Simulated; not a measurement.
# Rh2Nd, a composed functional +U: a self-consistent calculation at fixed positions

Program: an electronic-structure code (development build), plane waves with its own PAW datasets. The cell is a known structure type with other elements put in, at an estimated volume. It was generated, and needn't be a real material.

## Input

Lengths are in Å, energies in eV and positions fractional. Keys for the starting density, mixing and convergence are left out.

```yaml
crystal:
  lattice:
    - [4.319413, 0.0, 0.0]
    - [-2.159706, 3.740723, 0.0]
    - [0.0, 0.0, 3.100394]
  symmetry: { detect: false, time_reversal: true }
  atoms:
    - { symbol: Rh, position: [0.3333, 0.6667, 0.46] }
    - { symbol: Rh, position: [0.6667, 0.3333, 0.54] }
    - { symbol: Nd, position: [0.0, 0.0, 0.0] }
kpoints:
  mp_grid: { grid: [5, 5, 6], shift: [0.0, 0.0, 0.0] }
magnetization:
  spin_polarized: false
scf:
  occupations: { method: cold, width: 0.0649 }
hamiltonian:
  pseudopotentials: { kind: paw }
  xc: { exchange: { rpw86: 0.33, slater: 0.67 }, correlation: lda }
  hubbard:
    projectors: all-electron-ortho-atomic
    sites: [{ species: Nd, l: f, u_eff: 3.64 }]
basis:
  ecutwfc: 420
```

## Result

- Free energy: -19946.0716 eV per cell, -6648.6905 eV per atom (its zero depends on the PAW datasets)
- Energy extrapolated to zero smearing: -19946.0700 eV per cell
- Valence electrons: 48
- k-points at the start of the run: 76
- Spin: not polarised

Electrons near each atom are the smooth valence density's integral over a sphere (radii in Å: Rh 1.40, Nd 1.40). The spheres may overlap, only waves up to 11 Å⁻¹ are summed, and the values aren't ionic charges.

| Atom | Electrons |
|---|---|
| Rh 1 | 16.58 |
| Rh 2 | 16.58 |
| Nd 3 | 11.87 |

Eigenvalues of the Hubbard occupation matrices (for one spin):

- Nd 3 4f: 0.01 0.02 0.02 0.03 0.03 0.56 0.98

Long-wave Fourier components of the smooth valence density, as the integral over the cell of the density times exp(-iG·r), in electrons:

| h k l | d, Å | Re | Im |
|---|---|---|---|
| 0 1 0 | 3.741 | -4.20 | 0.00 |
| 1 0 0 | 3.741 | -4.20 | 0.00 |
| 1 -1 0 | 3.741 | -4.21 | 0.00 |
| 0 0 1 | 3.100 | -14.5 | 0.00 |
| 0 1 1 | 2.387 | 16.5 | 0.00 |
| 0 1 -1 | 2.387 | 9.15 | 0.00 |
| 1 0 1 | 2.387 | 9.15 | 0.00 |
| 1 0 -1 | 2.387 | 16.5 | 0.00 |
| 1 -1 1 | 2.387 | 16.5 | 0.00 |
| 1 -1 -1 | 2.387 | 9.16 | 0.00 |
| 1 1 0 | 2.160 | 18.7 | 0.00 |
| 1 -2 0 | 2.160 | 18.7 | 0.00 |
| 2 -1 0 | 2.160 | 18.7 | 0.00 |
| 0 2 0 | 1.870 | -3.38 | 0.00 |

This state isn't known to be the ground state. Spin polarisation was switched off, and a magnetic state may lie much lower.
